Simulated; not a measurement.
# Ga2N2, PBE0: a self-consistent calculation at fixed positions

Program: an electronic-structure code (development build), plane waves with its own PAW datasets. The cell is a known structure type with other elements put in, at an estimated volume, with no exact symmetry. It was generated, and needn't be a real material.

## Input

Lengths are in Å, energies in eV and positions fractional. Keys for the starting density, mixing and convergence are left out.

```yaml
crystal:
  lattice:
    - [1.52794554, 2.78728665, -0.07441331]
    - [-1.60021479, 2.82901108, -0.05345116]
    - [-0.03405264, -0.1199272, 5.2646684]
  atoms:
    - { symbol: Ga, position: [0.16746, 0.412934, 0.982721] }
    - { symbol: Ga, position: [0.64745, 0.682965, 0.51885] }
    - { symbol: "N", position: [0.324771, 0.361927, 0.405632] }
    - { symbol: "N", position: [0.629565, 0.687409, 0.850181] }
kpoints:
  mp_grid: { grid: [5, 5, 2], shift: [0, 0, 0] }
magnetization:
  spin_polarized: false
scf:
  occupations: { method: gaussian, width: 0.0162 }
hamiltonian:
  pseudopotentials: { kind: paw }
  xc: pbe0
basis:
  ecutwfc: 420
```

## Result

The hybrid ran on the mesh above. Its free energy and density were then corrected to a 7×6×4 mesh, by adding the change that a PBE run showed between the two meshes.

- Free energy: -8334.5054 eV per cell, -2083.6264 eV per atom (its zero depends on the PAW datasets)
- Valence electrons: 36
- k-points at the start of the run: 26
- Spin: not polarised

Electrons near each atom are the smooth valence density's integral over a sphere (radii in Å: Ga 1.40, N 1.02). The spheres may overlap, only waves up to 11 Å⁻¹ are summed, and the values aren't ionic charges.

| Atom | Electrons |
|---|---|
| Ga 1 | 13.07 |
| Ga 2 | 13.42 |
| N 3 | 4.98 |
| N 4 | 5.36 |

Long-wave Fourier components of the smooth valence density, as its integral over the cell times exp(-iG·r), in electrons:

| h k l | d, Å | Re | Im |
|---|---|---|---|
| 0 0 1 | 5.260 | -1.14 | 3.64 |
| 1 1 0 | 2.805 | -14.5 | -3.41 |
| 0 1 0 | 2.763 | -14.3 | 3.99 |
| 1 0 0 | 2.701 | -4.61 | -1.01 |
| 0 0 2 | 2.630 | 16.5 | 5.78 |
| 1 1 -1 | 2.524 | -7.14 | 8.77 |
| 0 1 -1 | 2.456 | 1.15 | -7.05 |
| 1 0 -1 | 2.437 | 11.8 | -8.91 |
| 0 1 1 | 2.436 | -6.46 | -9.07 |
| 1 1 1 | 2.429 | 1.10 | 5.52 |
| 1 0 1 | 2.370 | 5.44 | -10.8 |
| 1 1 -2 | 1.964 | -7.16 | 0.66 |
| 1 0 -2 | 1.917 | -3.31 | -1.23 |
| 0 1 -2 | 1.915 | -10.4 | 3.89 |

This state isn't known to be the ground state.
